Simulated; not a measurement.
# Pd4Si2Zr3, PBEsol: a self-consistent calculation at fixed positions

Program: an electronic-structure code (development build), plane waves with its own PAW datasets. The cell is a known structure type with other elements put in, at an estimated volume. It was generated, and needn't be a real material.

## Input

Lengths are in Å, energies in eV and positions fractional. Keys for the starting density, mixing and convergence are left out.

```yaml
crystal:
  lattice:
    - [3.254308, 5.636622, 0.0]
    - [-3.254308, 5.636622, 0.0]
    - [0.0, 0.0, 4.065331]
  atoms:
    - { symbol: Pd, position: [0.0, 0.0, 0.5] }
    - { symbol: Pd, position: [0.249, 0.751, 0.0] }
    - { symbol: Pd, position: [0.751, 0.0, 0.0] }
    - { symbol: Pd, position: [0.0, 0.249, 0.0] }
    - { symbol: Si, position: [0.3333, 0.3334, 0.0] }
    - { symbol: Si, position: [0.6667, 0.6666, 0.0] }
    - { symbol: Zr, position: [0.58, 0.42, 0.5] }
    - { symbol: Zr, position: [0.42, 0.0, 0.5] }
    - { symbol: Zr, position: [0.0, 0.58, 0.5] }
kpoints:
  mp_grid: { grid: [3, 3, 5], shift: [0.0, 0.0, 0.0] }
magnetization:
  spin_polarized: false
scf:
  occupations: { method: fermi_dirac }
  lower_state_search: "off"
hamiltonian:
  pseudopotentials: { kind: paw }
  xc: pbesol
basis:
  ecutwfc: 420
```

## Result

- Free energy: -41263.1531 eV per cell, -4584.7948 eV per atom (its zero depends on the PAW datasets)
- Energy extrapolated to zero smearing: -41263.0317 eV per cell
- Valence electrons: 116
- k-points at the start of the run: 12
- Spin: not polarised

Electrons near each atom are the smooth valence density's integral over a sphere (radii in Å: Pd 1.40, Si 1.40, Zr 1.40). The spheres may overlap, only waves up to 11 Å⁻¹ are summed, and the values aren't ionic charges.

| Atom | Electrons |
|---|---|
| Pd 1 | 17.68 |
| Pd 2 | 17.54 |
| Pd 3 | 17.54 |
| Pd 4 | 17.54 |
| Si 5 | 3.71 |
| Si 6 | 3.71 |
| Zr 7 | 10.01 |
| Zr 8 | 10.01 |
| Zr 9 | 10.01 |

Long-wave Fourier components of the smooth valence density, as its integral over the cell times exp(-iG·r), in electrons:

| h k l | d, Å | Re | Im |
|---|---|---|---|
| 0 1 0 | 5.637 | 21.7 | 0.00 |
| 1 0 0 | 5.637 | 21.7 | 0.00 |
| 1 1 0 | 5.637 | 21.7 | 0.00 |
| 0 0 1 | 4.065 | 8.50 | 0.00 |
| 0 1 1 | 3.297 | 3.66 | 0.00 |
| 0 1 -1 | 3.297 | 3.66 | 0.00 |
| 1 0 1 | 3.297 | 3.66 | 0.00 |
| 1 0 -1 | 3.297 | 3.66 | 0.00 |
| 1 1 1 | 3.297 | 3.66 | 0.00 |
| 1 1 -1 | 3.297 | 3.66 | 0.00 |
| 1 2 0 | 3.254 | -4.93 | 13.0 |
| 1 -1 0 | 3.254 | -4.93 | 13.0 |
| 2 1 0 | 3.254 | -4.93 | -13.0 |
| 0 2 0 | 2.818 | 10.3 | 0.00 |

This state isn't known to be the ground state.
